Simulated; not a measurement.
# O6NaMnRb2, PBE: a self-consistent calculation at fixed positions

Program: an electronic-structure code (development build), plane waves with its own PAW datasets. The cell is a slab in vacuum. It was generated, and needn't be a real material.

## Input

Lengths are in Å, energies in eV and positions fractional. Keys for the starting density, mixing and convergence are left out.

```yaml
crystal:
  lattice:
    - [5.977243, 0.0, 0.0]
    - [2.984135, 5.173448, 0.0]
    - [0.0, 0.0, 20.7967518]
  atoms:
    - { symbol: O, position: [0.45212, 0.40524, 0.53643423] }
    - { symbol: O, position: [0.813688, 0.261773, 0.40871767] }
    - { symbol: O, position: [0.821674, 0.825642, 0.41358765] }
    - { symbol: O, position: [0.431453, 0.013313, 0.54218359] }
    - { symbol: O, position: [0.264733, 0.814024, 0.41181055] }
    - { symbol: O, position: [0.021038, 0.41698, 0.54434208] }
    - { symbol: Na, position: [0.642237, 0.634479, 0.49125275] }
    - { symbol: Mn, position: [0.305389, 0.291564, 0.59128233] }
    - { symbol: Rb, position: [0.308584, 0.2703, 0.41981667] }
    - { symbol: Rb, position: [0.956933, 0.97209, 0.53579908] }
kpoints:
  mp_grid: { grid: [4, 4, 1], shift: [0.0, 0.0, 0.0] }
magnetization:
  spin_polarized: false
scf:
  occupations: { method: fermi_dirac }
  lower_state_search: "off"
hamiltonian:
  pseudopotentials: { kind: paw }
  xc: pbe
efield:
  axis: 3
  dipole_correction: true
basis:
  ecutwfc: 420
```

## Result

- Free energy: -15310.9880 eV per cell, -1531.0988 eV per atom (its zero depends on the PAW datasets)
- Energy extrapolated to zero smearing: -15310.6340 eV per cell
- Valence electrons: 78
- k-points at the start of the run: 10
- Spin: not polarised

Electrons near each atom are the smooth valence density's integral over a sphere (radii in Å: O 0.95, Na 1.40, Mn 1.40, Rb 1.40). The spheres may overlap, only waves up to 11 Å⁻¹ are summed, and the values aren't ionic charges.

| Atom | Electrons |
|---|---|
| O 1 | 5.52 |
| O 2 | 5.18 |
| O 3 | 5.19 |
| O 4 | 5.53 |
| O 5 | 5.18 |
| O 6 | 5.53 |
| Na 7 | 8.39 |
| Mn 8 | 15.60 |
| Rb 9 | 7.47 |
| Rb 10 | 7.48 |

Long-wave Fourier components of the smooth valence density, as its integral over the cell times exp(-iG·r), in electrons:

| h k l | d, Å | Re | Im |
|---|---|---|---|
| 0 0 1 | 20.797 | -70.2 | 0.21 |
| 0 0 2 | 10.398 | 49.6 | -1.48 |
| 0 0 3 | 6.932 | -23.1 | 4.35 |
| 0 0 4 | 5.199 | -0.97 | -8.51 |
| 1 0 0 | 5.178 | -6.07 | -10.4 |
| 1 1 0 | 5.174 | -12.1 | 5.14 |
| 0 1 0 | 5.173 | -2.43 | -13.7 |
| 1 0 1 | 5.024 | 12.8 | 5.54 |
| 1 0 -1 | 5.024 | -1.30 | 11.0 |
| 1 1 1 | 5.021 | 6.69 | -10.6 |
| 1 1 -1 | 5.021 | 14.3 | 3.32 |
| 0 1 1 | 5.020 | 9.85 | 8.42 |
| 0 1 -1 | 5.020 | -4.87 | 14.0 |
| 1 0 2 | 4.635 | -16.7 | 1.68 |

This state isn't known to be the ground state.
